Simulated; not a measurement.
# Pt3Lu, PBE0: a self-consistent calculation at fixed positions

Program: an electronic-structure code (development build), plane waves with its own PAW datasets. The cell is strained, with displaced atoms. It was generated, and needn't be a real material.

## Input

Lengths are in Å, energies in eV and positions fractional. Keys for the starting density, mixing and convergence are left out.

```yaml
crystal:
  lattice:
    - [4.096938, -0.001938, 0.001134]
    - [-0.001938, 4.093096, 0.000538]
    - [0.001134, 0.000538, 4.091257]
  atoms:
    - { symbol: Pt, position: [0.982354, 0.47212, 0.492476] }
    - { symbol: Pt, position: [0.445516, 0.08897, 0.470493] }
    - { symbol: Pt, position: [0.500529, 0.455535, 0.975493] }
    - { symbol: Lu, position: [0.908537, 0.020379, 0.023169] }
kpoints:
  mp_grid: { grid: [3, 3, 3], shift: [0, 0, 0] }
magnetization:
  spin_polarized: false
scf:
  occupations: { method: fermi_dirac }
hamiltonian:
  pseudopotentials: { kind: paw }
  xc: pbe0
basis:
  ecutwfc: 420
```

## Result

The hybrid ran on the mesh above. Its free energy and density were then corrected to a 5×5×5 mesh, by adding the change that a PBE run showed between the two meshes.

- Free energy: -52299.5160 eV per cell, -13074.8790 eV per atom (its zero depends on the PAW datasets)
- Valence electrons: 79
- k-points at the start of the run: 14
- Spin: not polarised

Electrons near each atom are the smooth valence density's integral over a sphere (radii in Å: Pt 1.40, Lu 1.40). The spheres may overlap, only waves up to 11 Å⁻¹ are summed, and the values aren't ionic charges.

| Atom | Electrons |
|---|---|
| Pt 1 | 17.18 |
| Pt 2 | 17.33 |
| Pt 3 | 17.25 |
| Lu 4 | 23.25 |

Long-wave Fourier components of the smooth valence density, as its integral over the cell times exp(-iG·r), in electrons:

| h k l | d, Å | Re | Im |
|---|---|---|---|
| 1 0 0 | 4.097 | 3.83 | 7.89 |
| 0 1 0 | 4.093 | 4.90 | -15.9 |
| 0 0 1 | 4.091 | 6.22 | -4.01 |
| 1 -1 0 | 2.897 | 5.85 | 0.40 |
| 1 0 1 | 2.896 | 3.60 | 9.11 |
| 1 1 0 | 2.894 | 4.97 | 9.39 |
| 1 0 -1 | 2.894 | 2.15 | 13.8 |
| 0 1 1 | 2.894 | 7.12 | -2.88 |
| 0 1 -1 | 2.893 | 9.08 | 7.41 |
| 1 -1 1 | 2.365 | 32.7 | 13.8 |
| 1 -1 -1 | 2.364 | 31.6 | 11.9 |
| 1 1 1 | 2.363 | 37.5 | 10.3 |
| 1 1 -1 | 2.362 | 36.0 | 7.88 |
| 2 0 0 | 2.049 | 23.6 | 17.3 |

This state isn't known to be the ground state.
